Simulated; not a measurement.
# Pb2Pt4O8, r2SCAN: a self-consistent calculation at fixed positions

Program: an electronic-structure code (development build), plane waves with its own PAW datasets. The cell is strained, with displaced atoms. It was generated, and needn't be a real material.

## Input

Lengths are in Å, energies in eV and positions fractional. Keys for the starting density, mixing and convergence are left out.

```yaml
crystal:
  lattice:
    - [6.089822, -0.013731, 0.009589]
    - [-2.83723, 6.034659, -0.012941]
    - [-1.769768, -1.616569, 4.982032]
  atoms:
    - { symbol: Pb, position: [0.680264, 0.841972, 0.093484] }
    - { symbol: Pb, position: [0.246315, 0.113425, 0.852045] }
    - { symbol: Pt, position: [0.017504, 0.497622, 0.488028] }
    - { symbol: Pt, position: [0.553503, 0.020293, 0.507064] }
    - { symbol: Pt, position: [0.003009, 0.565792, 0.989335] }
    - { symbol: Pt, position: [0.501293, 0.476092, 0.483562] }
    - { symbol: O, position: [0.607019, 0.319999, 0.393003] }
    - { symbol: O, position: [0.379906, 0.715697, 0.676855] }
    - { symbol: O, position: [0.330916, 0.500012, 0.123246] }
    - { symbol: O, position: [0.608163, 0.477898, 0.869901] }
    - { symbol: O, position: [0.158379, 0.844278, 0.1548] }
    - { symbol: O, position: [0.849298, 0.157505, 0.818642] }
    - { symbol: O, position: [0.129579, 0.294153, 0.492094] }
    - { symbol: O, position: [0.856991, 0.746111, 0.539338] }
kpoints:
  mp_grid: { grid: [4, 3, 4], shift: [0.5, 0.0, 0.0] }
magnetization:
  spin_polarized: false
scf:
  occupations: { method: fermi_dirac, width: 0.0377 }
  lower_state_search: "off"
hamiltonian:
  pseudopotentials: { kind: paw }
  xc: r2scan
basis:
  ecutwfc: 500
```

## Result

- Free energy: -78517.5957 eV per cell, -5608.3997 eV per atom (its zero depends on the PAW datasets)
- Energy extrapolated to zero smearing: -78517.5788 eV per cell
- Valence electrons: 148
- k-points at the start of the run: 24
- Spin: not polarised

Electrons near each atom are the smooth valence density's integral over a sphere (radii in Å: Pb 1.40, Pt 1.40, O 0.95). The spheres may overlap, only waves up to 11 Å⁻¹ are summed, and the values aren't ionic charges.

| Atom | Electrons |
|---|---|
| Pb 1 | 11.94 |
| Pb 2 | 11.83 |
| Pt 3 | 17.73 |
| Pt 4 | 17.28 |
| Pt 5 | 17.78 |
| Pt 6 | 18.54 |
| O 7 | 6.27 |
| O 8 | 5.77 |
| O 9 | 5.67 |
| O 10 | 5.69 |
| O 11 | 5.96 |
| O 12 | 5.72 |
| O 13 | 5.83 |
| O 14 | 5.63 |

Long-wave Fourier components of the smooth valence density, as the integral over the cell of the density times exp(-iG·r), in electrons:

| h k l | d, Å | Re | Im |
|---|---|---|---|
| 0 1 0 | 5.730 | -24.5 | 3.61 |
| 1 -1 0 | 5.300 | -10.2 | -0.38 |
| 1 0 0 | 5.004 | -5.18 | 0.62 |
| 0 0 1 | 4.982 | -18.2 | 4.82 |
| 1 0 -1 | 4.624 | 16.3 | -7.12 |
| 0 1 -1 | 4.518 | 0.84 | 8.37 |
| 1 -1 -1 | 3.947 | 4.85 | -4.67 |
| 1 -1 1 | 3.379 | 7.34 | -3.27 |
| 1 1 -1 | 3.328 | -10.9 | -6.57 |
| 1 -2 0 | 3.294 | 0.30 | 10.4 |
| 0 1 1 | 3.288 | 14.1 | 16.4 |
| 1 1 0 | 3.083 | -17.5 | 8.86 |
| 1 0 1 | 2.966 | 17.0 | -2.36 |
| 2 -1 -1 | 2.939 | -23.6 | -9.62 |

This state isn't known to be the ground state.
